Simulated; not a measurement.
# Yb2O6Li2, r2SCAN: a self-consistent calculation at fixed positions

Program: an electronic-structure code (development build), plane waves with its own PAW datasets. The cell is a known structure type with other elements put in, at an estimated volume. It was generated, and needn't be a real material.

## Input

Lengths are in Å, energies in eV and positions fractional. Keys for the starting density, mixing and convergence are left out.

```yaml
crystal:
  lattice:
    - [5.42186513, 0.0, 0.0]
    - [-2.71093257, 4.69548188, 0.0]
    - [-2.71093257, 1.56515728, 4.86659672]
  atoms:
    - { symbol: Yb, position: [0.0, 0.0, 0.0], spin: 1.0 }
    - { symbol: Yb, position: [0.5, 0.5, 0.5], spin: 1.0 }
    - { symbol: O, position: [0.1036, 0.306, 0.1581], spin: 0.0 }
    - { symbol: O, position: [0.694, 0.6395, 0.1581], spin: 0.0 }
    - { symbol: O, position: [0.3605, 0.8964, 0.1581], spin: 0.0 }
    - { symbol: O, position: [0.194, 0.3964, 0.6581], spin: 0.0 }
    - { symbol: O, position: [0.8605, 0.806, 0.6581], spin: 0.0 }
    - { symbol: O, position: [0.6036, 0.1395, 0.6581], spin: 0.0 }
    - { symbol: Li, position: [0.225, 0.775, 0.675], spin: 0.0 }
    - { symbol: Li, position: [0.725, 0.275, 0.175], spin: 0.0 }
kpoints:
  mp_grid: { grid: [4, 4, 4], shift: [0.0, 0.0, 0.0] }
magnetization:
  spin_polarized: true
scf:
  occupations: { method: cold, width: 0.1838 }
hamiltonian:
  pseudopotentials: { kind: paw }
  xc: r2scan
basis:
  ecutwfc: 500
```

## Result

- Free energy: -31435.2838 eV per cell, -3143.5284 eV per atom (its zero depends on the PAW datasets)
- Energy extrapolated to zero smearing: -31435.2837 eV per cell
- Valence electrons: 90
- k-points at the start of the run: 36 (the crystal's symmetry wasn't imposed)
- Spin: collinear
- Total spin moment of the cell: about 6.0 μB

Electrons near each atom are the smooth valence density's integral over a sphere (radii in Å: Yb 1.40, O 0.95, Li 1.40). The spheres may overlap, only waves up to 11 Å⁻¹ are summed, and the values aren't ionic charges. The spin moments are the program's own, from other spheres that don't overlap.

| Atom | Electrons | Spin moment, μB |
|---|---|---|
| Yb 1 | 22.63 | 1.14 |
| Yb 2 | 22.63 | 1.14 |
| O 3 | 5.61 | 0.59 |
| O 4 | 5.61 | 0.57 |
| O 5 | 5.61 | 0.58 |
| O 6 | 5.61 | 0.58 |
| O 7 | 5.61 | 0.59 |
| O 8 | 5.61 | 0.57 |
| Li 9 | 3.05 | 0.00 |
| Li 10 | 3.05 | 0.00 |

Long-wave Fourier components of the smooth valence density, as its integral over the cell times exp(-iG·r), in electrons:

| h k l | d, Å | Re | Im |
|---|---|---|---|
| 0 1 1 | 3.949 | 36.0 | 2.83 |
| 1 -1 0 | 3.949 | 36.0 | 2.82 |
| 1 0 -1 | 3.949 | 36.0 | -2.82 |
| 0 1 -1 | 2.882 | 30.7 | -1.45 |
| 1 -1 -2 | 2.882 | 30.7 | -1.44 |
| 1 0 1 | 2.882 | 30.7 | 1.44 |
| 1 -2 -1 | 2.711 | 22.3 | 0.02 |
| 1 1 0 | 2.711 | 22.3 | -0.02 |
| 2 -1 -1 | 2.711 | 22.3 | 0.00 |
| 0 0 2 | 2.433 | 17.0 | -23.6 |
| 1 -2 0 | 2.368 | -14.8 | -9.72 |
| 1 1 -1 | 2.368 | 14.8 | -9.72 |
| 1 -2 -2 | 2.368 | 14.9 | -9.71 |
| 1 1 1 | 2.368 | -14.9 | -9.71 |

This state isn't known to be the ground state.
